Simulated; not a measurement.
# NiAgO2, PBE +U: a self-consistent calculation at fixed positions

Program: an electronic-structure code (development build), plane waves with its own PAW datasets. The cell is strained, with displaced atoms. It was generated, and needn't be a real material.

## Input

Lengths are in Å, energies in eV and positions fractional. Keys for the starting density, mixing and convergence are left out.

```yaml
crystal:
  lattice:
    - [2.775301, 0.200718, 0.043712]
    - [-1.213823, 2.446618, -0.071255]
    - [-0.024811, -1.816824, 6.123675]
  atoms:
    - { symbol: Ni, position: [0.497833, 0.97453, 0.492181] }
    - { symbol: Ag, position: [0.961679, 0.995885, 0.012859] }
    - { symbol: O, position: [0.134962, 0.199644, 0.361096] }
    - { symbol: O, position: [0.86848, 0.781869, 0.650533] }
kpoints:
  mp_grid: { grid: [7, 7, 3], shift: [0.5, 0.0, 0.0] }
magnetization:
  spin_polarized: true
scf:
  occupations: { method: fermi_dirac }
hamiltonian:
  pseudopotentials: { kind: paw }
  xc: pbe
  hubbard:
    projectors: all-electron-ortho-atomic
    sites: [{ species: Ni, l: d, u_eff: 2.58 }]
basis:
  ecutwfc: 420
```

## Result

- Free energy: -14560.4400 eV per cell, -3640.1100 eV per atom (its zero depends on the PAW datasets)
- Energy extrapolated to zero smearing: -14560.4302 eV per cell
- Valence electrons: 49
- k-points at the start of the run: 74
- Spin: collinear
- Total spin moment of the cell: about -1.0 μB

Electrons near each atom are the smooth valence density's integral over a sphere (radii in Å: Ni 1.38, Ag 1.40, O 0.95). The spheres may overlap, only waves up to 11 Å⁻¹ are summed, and the values aren't ionic charges. The spin moments are the program's own, from other spheres that don't overlap.

| Atom | Electrons | Spin moment, μB |
|---|---|---|
| Ni 1 | 19.51 | -0.71 |
| Ag 2 | 18.12 | -0.01 |
| O 3 | 5.82 | -0.08 |
| O 4 | 5.71 | -0.08 |

Eigenvalues of the Hubbard occupation matrices (spin up; spin down):

- Ni 1 3d: 0.35 0.45 0.98 0.98 0.99; 0.56 0.96 0.99 0.99 0.99

Long-wave Fourier components of the smooth valence density, as its integral over the cell times exp(-iG·r), in electrons:

| h k l | d, Å | Re | Im |
|---|---|---|---|
| 0 0 1 | 6.085 | -6.46 | -1.91 |
| 0 0 2 | 3.042 | 23.8 | -0.59 |
| 1 0 0 | 2.554 | 3.60 | 2.39 |
| 0 1 -1 | 2.517 | 3.29 | 0.26 |
| 1 0 -1 | 2.471 | 23.6 | 2.99 |
| 0 1 0 | 2.409 | 24.1 | 2.27 |
| 1 -1 0 | 2.256 | 4.34 | 3.32 |
| 1 0 1 | 2.253 | 14.1 | 2.60 |
| 0 1 -2 | 2.251 | 14.1 | 1.61 |
| 1 -1 1 | 2.244 | 19.7 | 0.29 |
| 1 0 -2 | 2.094 | -8.19 | 4.06 |
| 0 1 1 | 2.037 | -7.42 | -2.80 |
| 0 0 3 | 2.028 | 3.56 | -4.27 |
| 1 -1 -1 | 2.006 | 12.8 | 0.60 |

This state isn't known to be the ground state.
